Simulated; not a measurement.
# La4Co4O6Se4, PBE +U: a self-consistent calculation at fixed positions

Program: an electronic-structure code (development build), plane waves with its own PAW datasets. The cell matches entry 4103719 of the Crystallography Open Database, at 0.980 times its volume per atom.

## Input

Lengths are in Å, energies in eV and positions fractional. Keys for the starting density, mixing and convergence are left out.

```yaml
crystal:
  lattice:
    - [-4.02378483, 4.02378483, 18.217326]
    - [2.01189241, -2.01189241, 9.108663]
    - [2.01189241, 2.01189241, -9.108663]
  atoms:
    - { symbol: La, position: [0.341555, 0.68311, 0.0] }
    - { symbol: La, position: [0.841555, 0.68311, 0.0] }
    - { symbol: La, position: [0.158445, 0.31689, 0.0] }
    - { symbol: La, position: [0.658445, 0.31689, 0.0] }
    - { symbol: Co, position: [0.0, 0.5, 0.5] }
    - { symbol: Co, position: [0.5, 0.5, 0.5] }
    - { symbol: Co, position: [0.25, 0.0, 0.5] }
    - { symbol: Co, position: [0.75, 0.0, 0.5] }
    - { symbol: O, position: [0.125, 0.75, 0.5] }
    - { symbol: O, position: [0.625, 0.75, 0.5] }
    - { symbol: O, position: [0.375, 0.25, 0.5] }
    - { symbol: O, position: [0.875, 0.25, 0.5] }
    - { symbol: O, position: [0.25, 0.5, 0.0] }
    - { symbol: O, position: [0.75, 0.5, 0.0] }
    - { symbol: Se, position: [0.047585, 0.09517, 0.0] }
    - { symbol: Se, position: [0.547585, 0.09517, 0.0] }
    - { symbol: Se, position: [0.452415, 0.90483, 0.0] }
    - { symbol: Se, position: [0.952415, 0.90483, 0.0] }
kpoints:
  mp_grid: { grid: [3, 5, 6], shift: [0.5, 0.0, 0.5] }
magnetization:
  spin_polarized: true
scf:
  occupations: { method: gaussian, width: 0.1502 }
hamiltonian:
  pseudopotentials: { kind: paw }
  xc: pbe
  hubbard:
    projectors: all-electron-ortho-atomic
    sites: [{ species: Co, l: d, u_eff: 3.36 }]
basis:
  ecutwfc: 420
```

## Result

- Free energy: -70800.1118 eV per cell, -3933.3395 eV per atom (its zero depends on the PAW datasets)
- Energy extrapolated to zero smearing: -70800.1118 eV per cell
- Valence electrons: 212
- k-points at the start of the run: 45 (the crystal's symmetry wasn't imposed)
- Spin: collinear

Electrons near each atom are the smooth valence density's integral over a sphere (radii in Å: La 1.40, Co 1.39, O 0.95, Se 1.40). The spheres may overlap, only waves up to 11 Å⁻¹ are summed, and the values aren't ionic charges. The spin moments are the program's own, from other spheres that don't overlap.

| Atom | Electrons | Spin moment, μB |
|---|---|---|
| La 1 | 8.30 | -0.01 |
| La 2 | 8.30 | -0.01 |
| La 3 | 8.30 | -0.01 |
| La 4 | 8.30 | -0.01 |
| Co 5 | 16.42 | 2.35 |
| Co 6 | 16.41 | -2.38 |
| Co 7 | 16.40 | -2.40 |
| Co 8 | 16.40 | -2.40 |
| O 9 | 5.74 | -0.01 |
| O 10 | 5.74 | -0.01 |
| O 11 | 5.74 | -0.01 |
| O 12 | 5.74 | -0.01 |
| O 13 | 5.73 | -0.11 |
| O 14 | 5.73 | -0.11 |
| Se 15 | 15.17 | -0.01 |
| Se 16 | 15.18 | -0.12 |
| Se 17 | 15.18 | -0.12 |
| Se 18 | 15.17 | -0.01 |

Long-wave Fourier components of the smooth valence density, as its integral over the cell times exp(-iG·r), in electrons:

| h k l | d, Å | Re | Im |
|---|---|---|---|
| 2 1 -1 | 9.109 | 50.0 | 0.00 |
| 4 2 -2 | 4.554 | 48.6 | 0.00 |
| 2 0 0 | 3.929 | 22.2 | 0.00 |
| 0 1 -1 | 3.929 | 22.2 | 0.00 |
| 2 0 -1 | 3.929 | 22.2 | 0.00 |
| 0 1 0 | 3.929 | 22.2 | 0.00 |
| 4 1 -1 | 3.354 | -1.54 | 0.00 |
| 2 2 -2 | 3.354 | -1.54 | 0.00 |
| 4 1 -2 | 3.354 | -1.56 | 0.00 |
| 2 2 -1 | 3.354 | -1.56 | 0.00 |
| 6 3 -3 | 3.036 | 14.6 | 0.00 |
| 2 -1 0 | 2.845 | -0.54 | 0.00 |
| 0 0 1 | 2.845 | -0.54 | 0.00 |
| 4 0 -1 | 2.716 | -16.0 | 0.00 |

This state isn't known to be the ground state.
